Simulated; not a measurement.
# Ni2Au2O6, r2SCAN: a self-consistent calculation at fixed positions

Program: an electronic-structure code (development build), plane waves with its own PAW datasets. The cell is a known structure type with other elements put in, at an estimated volume. It was generated, and needn't be a real material.

## Input

Lengths are in Å, energies in eV and positions fractional. Keys for the starting density, mixing and convergence are left out.

```yaml
crystal:
  lattice:
    - [2.584198, 4.475956, 0.0]
    - [-2.584198, 4.475956, 0.0]
    - [0.0, -2.983971, 4.721994]
  atoms:
    - { symbol: Ni, position: [0.3506, 0.3506, 0.0518] }
    - { symbol: Ni, position: [0.6494, 0.6494, 0.9482] }
    - { symbol: Au, position: [0.1445, 0.1445, 0.4335] }
    - { symbol: Au, position: [0.8555, 0.8555, 0.5665] }
    - { symbol: O, position: [0.5606, 0.9482, 0.7365] }
    - { symbol: O, position: [0.2277, 0.5606, 0.7365] }
    - { symbol: O, position: [0.9482, 0.2277, 0.7365] }
    - { symbol: O, position: [0.4394, 0.0518, 0.2635] }
    - { symbol: O, position: [0.7723, 0.4394, 0.2635] }
    - { symbol: O, position: [0.0518, 0.7723, 0.2635] }
kpoints:
  mp_grid: { grid: [4, 4, 4], shift: [0.0, 0.0, 0.5] }
magnetization:
  spin_polarized: false
scf:
  occupations: { method: fermi_dirac }
  lower_state_search: "off"
hamiltonian:
  pseudopotentials: { kind: paw }
  xc: r2scan
basis:
  ecutwfc: 500
```

## Result

- Free energy: -41412.9449 eV per cell, -4141.2945 eV per atom (its zero depends on the PAW datasets)
- Energy extrapolated to zero smearing: -41412.7990 eV per cell
- Valence electrons: 110
- k-points at the start of the run: 12
- Spin: not polarised

Electrons near each atom are the smooth valence density's integral over a sphere (radii in Å: Ni 1.38, Au 1.40, O 0.95). The spheres may overlap, only waves up to 11 Å⁻¹ are summed, and the values aren't ionic charges.

| Atom | Electrons |
|---|---|
| Ni 1 | 17.40 |
| Ni 2 | 17.40 |
| Au 3 | 18.61 |
| Au 4 | 18.61 |
| O 5 | 5.69 |
| O 6 | 5.69 |
| O 7 | 5.69 |
| O 8 | 5.69 |
| O 9 | 5.69 |
| O 10 | 5.69 |

Long-wave Fourier components of the smooth valence density, as its integral over the cell times exp(-iG·r), in electrons:

| h k l | d, Å | Re | Im |
|---|---|---|---|
| 0 0 1 | 4.722 | -0.57 | 0.00 |
| 1 0 0 | 4.268 | 1.32 | 0.00 |
| 0 1 0 | 4.268 | 1.32 | 0.00 |
| 1 1 -1 | 4.268 | 1.32 | 0.00 |
| 1 0 -1 | 3.784 | -18.6 | 0.00 |
| 0 1 -1 | 3.784 | -18.6 | 0.00 |
| 1 1 0 | 3.784 | -18.6 | 0.00 |
| 0 1 1 | 2.777 | -37.8 | 0.00 |
| 1 0 1 | 2.777 | -37.8 | 0.00 |
| 1 1 -2 | 2.777 | -37.8 | 0.00 |
| 2 1 -1 | 2.584 | 33.7 | 0.00 |
| 1 -1 0 | 2.584 | 33.7 | 0.00 |
| 1 2 -1 | 2.584 | 33.7 | 0.00 |
| 0 1 -2 | 2.394 | -3.50 | 0.00 |

This state isn't known to be the ground state.
